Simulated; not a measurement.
# Zn6Pr2Fe3, BLYP: a self-consistent calculation at fixed positions

Program: an electronic-structure code (development build), plane waves with its own PAW datasets. The cell is a slab in vacuum. It was generated, and needn't be a real material.

## Input

Lengths are in Å, energies in eV and positions fractional. Keys for the starting density, mixing and convergence are left out.

```yaml
crystal:
  lattice:
    - [7.213836, 0.0, 0.0]
    - [3.453949, -6.49614, 0.0]
    - [0.0, 0.0, 19.28037573]
  atoms:
    - { symbol: Zn, position: [0.027374, 0.171835, 0.47453894] }
    - { symbol: Zn, position: [0.853401, 0.942711, 0.45006535] }
    - { symbol: Zn, position: [0.137151, 0.852432, 0.44086278] }
    - { symbol: Pr, position: [0.642426, 0.631196, 0.45057725], spin: 2.0 }
    - { symbol: Pr, position: [0.321778, 0.302996, 0.44267341], spin: 2.0 }
    - { symbol: Fe, position: [0.982089, 0.369117, 0.55846598], spin: 4.0 }
    - { symbol: Fe, position: [0.649373, 0.974344, 0.54073621], spin: 4.0 }
    - { symbol: Fe, position: [0.450229, 0.56145, 0.55318106], spin: 4.0 }
    - { symbol: Zn, position: [0.007141, 0.692702, 0.55913722] }
    - { symbol: Zn, position: [0.323124, 0.924394, 0.54933936] }
    - { symbol: Zn, position: [0.747398, 0.276909, 0.54402885] }
kpoints:
  mp_grid: { grid: [3, 3, 1], shift: [0.0, 0.0, 0.0] }
magnetization:
  spin_polarized: true
scf:
  occupations: { method: fermi_dirac }
hamiltonian:
  pseudopotentials: { kind: paw }
  xc: blyp
efield:
  axis: 3
  dipole_correction: true
  amplitude: 0.234
basis:
  ecutwfc: 420
```

## Result

- Free energy: -47334.7469 eV per cell, -4303.1588 eV per atom (its zero depends on the PAW datasets)
- Energy extrapolated to zero smearing: -47334.4687 eV per cell
- Valence electrons: 146
- k-points at the start of the run: 5
- Spin: collinear
- Total spin moment of the cell: about 1.5 μB

Electrons near each atom are the smooth valence density's integral over a sphere (radii in Å: Zn 1.40, Pr 1.40, Fe 1.40). The spheres may overlap, only waves up to 11 Å⁻¹ are summed, and the values aren't ionic charges. The spin moments are the program's own, from other spheres that don't overlap.

| Atom | Electrons | Spin moment, μB |
|---|---|---|
| Zn 1 | 12.06 | 0.00 |
| Zn 2 | 12.10 | 0.00 |
| Zn 3 | 12.02 | 0.00 |
| Pr 4 | 10.56 | -2.25 |
| Pr 5 | 10.43 | -2.41 |
| Fe 6 | 15.78 | 2.18 |
| Fe 7 | 15.48 | 2.33 |
| Fe 8 | 15.54 | 2.21 |
| Zn 9 | 11.20 | -0.02 |
| Zn 10 | 11.34 | -0.01 |
| Zn 11 | 11.89 | 0.00 |

Long-wave Fourier components of the smooth valence density, as its integral over the cell times exp(-iG·r), in electrons:

| h k l | d, Å | Re | Im |
|---|---|---|---|
| 0 0 1 | 19.280 | -137 | 7.87 |
| 0 0 2 | 9.640 | 112 | -15.1 |
| 0 1 0 | 6.496 | 6.46 | 2.45 |
| 0 0 3 | 6.427 | -76.5 | 21.0 |
| 1 0 0 | 6.370 | 11.3 | 6.99 |
| 1 1 0 | 6.244 | 11.7 | -6.94 |
| 0 1 1 | 6.156 | -5.86 | -8.25 |
| 0 1 -1 | 6.156 | -7.74 | 4.63 |
| 1 0 1 | 6.048 | -13.9 | -9.23 |
| 1 0 -1 | 6.048 | -7.21 | -5.06 |
| 1 1 1 | 5.940 | -7.87 | 5.13 |
| 1 1 -1 | 5.940 | -14.4 | 8.63 |
| 0 1 2 | 5.387 | 5.97 | 11.8 |
| 0 1 -2 | 5.387 | 9.38 | -11.7 |

This state isn't known to be the ground state. An open f shell has many self-consistent states, and a run often ends in a higher one.
